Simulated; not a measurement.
# Cl8K4Zn2, a composed functional: a self-consistent calculation at fixed positions

Program: an electronic-structure code (development build), plane waves with its own PAW datasets. The cell is a slab in vacuum. It was generated, and needn't be a real material.

## Input

Lengths are in Å, energies in eV and positions fractional. Keys for the starting density, mixing and convergence are left out.

```yaml
crystal:
  lattice:
    - [7.988719, 0.0, 0.0]
    - [4.338492, -7.05784, 0.0]
    - [0.0, 0.0, 23.14613896]
  atoms:
    - { symbol: Cl, position: [0.430622, 0.355148, 0.48235379] }
    - { symbol: Cl, position: [0.913253, 0.886412, 0.47139131] }
    - { symbol: Cl, position: [0.893467, 0.360876, 0.4890734] }
    - { symbol: Cl, position: [0.071667, 0.522956, 0.63182379] }
    - { symbol: Cl, position: [0.58264, 0.518981, 0.63276813] }
    - { symbol: Cl, position: [0.101894, 0.993221, 0.61940637] }
    - { symbol: Cl, position: [0.398743, 0.857667, 0.48426025] }
    - { symbol: Cl, position: [0.616713, 0.002974, 0.62761204] }
    - { symbol: K, position: [0.779373, 0.658596, 0.5574241] }
    - { symbol: K, position: [0.593159, 0.568279, 0.39969192] }
    - { symbol: K, position: [0.264084, 0.669487, 0.5542094] }
    - { symbol: K, position: [0.741377, 0.167899, 0.5579493] }
    - { symbol: Zn, position: [0.228995, 0.205513, 0.43808409] }
    - { symbol: Zn, position: [0.895412, 0.902237, 0.36723188] }
kpoints:
  mp_grid: { grid: [3, 3, 1], shift: [0.5, 0.0, 0.0] }
magnetization:
  spin_polarized: false
scf:
  occupations: { method: fermi_dirac }
  lower_state_search: "off"
hamiltonian:
  pseudopotentials: { kind: paw }
  xc:
    exchange: { pbe: { weight: 1.0, kappa: 0.97, mu: 0.1621 } }
    correlation: pbe
efield:
  axis: 3
  dipole_correction: true
  amplitude: -0.289
basis:
  ecutwfc: 420
```

## Result

- Free energy: -21236.2281 eV per cell, -1516.8734 eV per atom (its zero depends on the PAW datasets)
- Energy extrapolated to zero smearing: -21235.9243 eV per cell
- Valence electrons: 116
- k-points at the start of the run: 5
- Spin: not polarised

Electrons near each atom are the smooth valence density's integral over a sphere (radii in Å: Cl 1.28, K 1.40, Zn 1.40). The spheres may overlap, only waves up to 11 Å⁻¹ are summed, and the values aren't ionic charges.

| Atom | Electrons |
|---|---|
| Cl 1 | 6.17 |
| Cl 2 | 6.20 |
| Cl 3 | 6.19 |
| Cl 4 | 6.05 |
| Cl 5 | 6.08 |
| Cl 6 | 6.05 |
| Cl 7 | 6.17 |
| Cl 8 | 6.05 |
| K 9 | 7.96 |
| K 10 | 7.83 |
| K 11 | 7.96 |
| K 12 | 7.98 |
| Zn 13 | 10.67 |
| Zn 14 | 10.88 |

Long-wave Fourier components of the smooth valence density, as its integral over the cell times exp(-iG·r), in electrons:

| h k l | d, Å | Re | Im |
|---|---|---|---|
| 0 0 1 | 23.146 | -97.8 | 7.92 |
| 0 0 2 | 11.573 | 54.1 | -9.93 |
| 0 0 3 | 7.715 | -9.58 | 4.86 |
| 1 1 0 | 7.096 | 7.22 | 4.30 |
| 0 1 0 | 7.058 | 1.92 | 6.77 |
| 1 0 0 | 6.806 | 4.26 | 9.42 |
| 1 1 1 | 6.784 | -4.47 | -0.90 |
| 1 1 -1 | 6.784 | -6.82 | -2.49 |
| 0 1 1 | 6.751 | -1.12 | -9.88 |
| 0 1 -1 | 6.751 | -0.21 | 2.32 |
| 1 0 1 | 6.529 | -2.41 | -9.27 |
| 1 0 -1 | 6.529 | -2.45 | -2.97 |
| 1 1 2 | 6.049 | 2.42 | -7.21 |
| 1 1 -2 | 6.049 | 1.35 | -0.51 |

This state isn't known to be the ground state.
